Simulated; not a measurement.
# Ho2Ir2Os2, a composed functional: a self-consistent calculation at fixed positions

Program: an electronic-structure code (development build), plane waves with its own PAW datasets. The cell is a known structure type with other elements put in, at an estimated volume. It was generated, and needn't be a real material.

## Input

Lengths are in Å, energies in eV and positions fractional. Keys for the starting density, mixing and convergence are left out.

```yaml
crystal:
  lattice:
    - [4.034158, 0.0, 0.0]
    - [0.0, 4.034158, 0.0]
    - [0.0, 0.0, 6.73459]
  atoms:
    - { symbol: Ho, position: [0.25, 0.25, 0.679] }
    - { symbol: Ho, position: [0.75, 0.75, 0.321] }
    - { symbol: Ir, position: [0.25, 0.25, 0.175] }
    - { symbol: Ir, position: [0.75, 0.75, 0.825] }
    - { symbol: Os, position: [0.75, 0.25, 0.0] }
    - { symbol: Os, position: [0.25, 0.75, 0.0] }
kpoints:
  mp_grid: { grid: [3, 3, 2], shift: [0, 0, 0] }
magnetization:
  spin_polarized: false
scf:
  occupations: { method: gaussian, width: 0.2341 }
hamiltonian:
  pseudopotentials: { kind: paw }
  xc:
    exchange: pbe
    correlation: pbe
    exx: { coeff: 0.214, omega: 0.279 }
basis:
  ecutwfc: 420
```

## Result

The hybrid ran on the mesh above. Its free energy and density were then corrected to a 5×5×3 mesh, by adding the change that a PBE run showed between the two meshes.

- Free energy: -69271.0763 eV per cell, -11545.1794 eV per atom (its zero depends on the PAW datasets)
- Valence electrons: 108
- Spin: not polarised

Electrons near each atom are the smooth valence density's integral over a sphere (radii in Å: Ho 1.40, Ir 1.40, Os 1.40). The spheres may overlap, only waves up to 11 Å⁻¹ are summed, and the values aren't ionic charges.

| Atom | Electrons |
|---|---|
| Ho 1 | 18.97 |
| Ho 2 | 18.97 |
| Ir 3 | 16.90 |
| Ir 4 | 16.90 |
| Os 5 | 15.85 |
| Os 6 | 15.85 |

Long-wave Fourier components of the smooth valence density, as its integral over the cell times exp(-iG·r), in electrons:

| h k l | d, Å | Re | Im |
|---|---|---|---|
| 0 0 1 | 6.735 | 25.8 | 0.00 |
| 0 1 1 | 3.461 | 6.49 | 0.00 |
| 0 1 -1 | 3.461 | -6.49 | 0.00 |
| 1 0 1 | 3.461 | 6.49 | 0.00 |
| 1 0 -1 | 3.461 | -6.49 | 0.00 |
| 0 0 2 | 3.367 | -11.3 | 0.00 |
| 1 1 0 | 2.853 | -27.7 | 0.00 |
| 1 -1 0 | 2.853 | 27.7 | 0.00 |
| 1 1 1 | 2.627 | 18.4 | 0.00 |
| 1 1 -1 | 2.627 | 18.4 | 0.00 |
| 1 -1 1 | 2.627 | -18.4 | 0.00 |
| 1 -1 -1 | 2.627 | -18.4 | 0.00 |
| 0 1 2 | 2.585 | -32.3 | 0.00 |
| 0 1 -2 | 2.585 | 32.3 | 0.00 |

This state isn't known to be the ground state.
